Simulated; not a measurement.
# WBa2ZnO6, a composed functional: a self-consistent calculation at fixed positions

Program: an electronic-structure code (development build), plane waves with its own PAW datasets. The cell is strained, with displaced atoms. It was generated, and needn't be a real material.

## Input

Lengths are in Å, energies in eV and positions fractional. Keys for the starting density, mixing and convergence are left out.

```yaml
crystal:
  lattice:
    - [0.113629, 4.195149, 4.022512]
    - [4.047949, 0.043773, 4.092369]
    - [3.979553, 4.196609, 0.112169]
  atoms:
    - { symbol: W, position: [0.005008, 0.00203, 0.998627] }
    - { symbol: Ba, position: [0.252878, 0.246483, 0.252444] }
    - { symbol: Ba, position: [0.744594, 0.7513, 0.758116] }
    - { symbol: Zn, position: [0.505399, 0.486748, 0.501662] }
    - { symbol: O, position: [0.776719, 0.221668, 0.226485] }
    - { symbol: O, position: [0.224702, 0.776045, 0.227118] }
    - { symbol: O, position: [0.225328, 0.778696, 0.768865] }
    - { symbol: O, position: [0.776023, 0.225733, 0.777364] }
    - { symbol: O, position: [0.22694, 0.226825, 0.772594] }
    - { symbol: O, position: [0.774971, 0.773207, 0.230348] }
kpoints:
  mp_grid: { grid: [4, 4, 4], shift: [0.5, 0.0, 0.5] }
magnetization:
  spin_polarized: false
scf:
  occupations: { method: fermi_dirac }
  lower_state_search: "off"
hamiltonian:
  pseudopotentials: { kind: paw }
  xc: { exchange: r2scan, correlation: pbesol }
basis:
  ecutwfc: 500
```

## Result

- Free energy: -29119.5111 eV per cell, -2911.9511 eV per atom (its zero depends on the PAW datasets)
- Energy extrapolated to zero smearing: -29119.5111 eV per cell
- Valence electrons: 82
- k-points at the start of the run: 32
- Spin: not polarised

Electrons near each atom are the smooth valence density's integral over a sphere (radii in Å: W 1.40, Ba 1.40, Zn 1.40, O 0.95). The spheres may overlap, only waves up to 11 Å⁻¹ are summed, and the values aren't ionic charges.

| Atom | Electrons |
|---|---|
| W 1 | 14.75 |
| Ba 2 | 7.39 |
| Ba 3 | 7.39 |
| Zn 4 | 11.09 |
| O 5 | 5.92 |
| O 6 | 5.84 |
| O 7 | 5.89 |
| O 8 | 5.84 |
| O 9 | 5.91 |
| O 10 | 5.86 |

Long-wave Fourier components of the smooth valence density, as its integral over the cell times exp(-iG·r), in electrons:

| h k l | d, Å | Re | Im |
|---|---|---|---|
| 1 1 1 | 4.772 | 5.30 | -0.76 |
| 0 1 0 | 4.705 | 5.62 | -0.93 |
| 0 0 1 | 4.593 | 4.87 | 0.15 |
| 1 0 0 | 4.590 | 4.88 | 0.01 |
| 1 0 1 | 4.174 | 19.2 | -0.28 |
| 1 1 0 | 3.998 | 19.1 | -0.20 |
| 0 1 1 | 3.954 | 19.2 | 0.48 |
| 2 1 1 | 2.902 | 13.4 | -0.09 |
| 1 1 2 | 2.886 | 13.2 | -0.38 |
| 1 2 1 | 2.878 | 13.3 | 0.44 |
| 0 1 -1 | 2.873 | 13.1 | 0.58 |
| 1 -1 0 | 2.855 | 13.1 | -1.12 |
| 1 0 -1 | 2.749 | 12.3 | 0.03 |
| 2 1 2 | 2.520 | -3.15 | -0.20 |

This state isn't known to be the ground state.
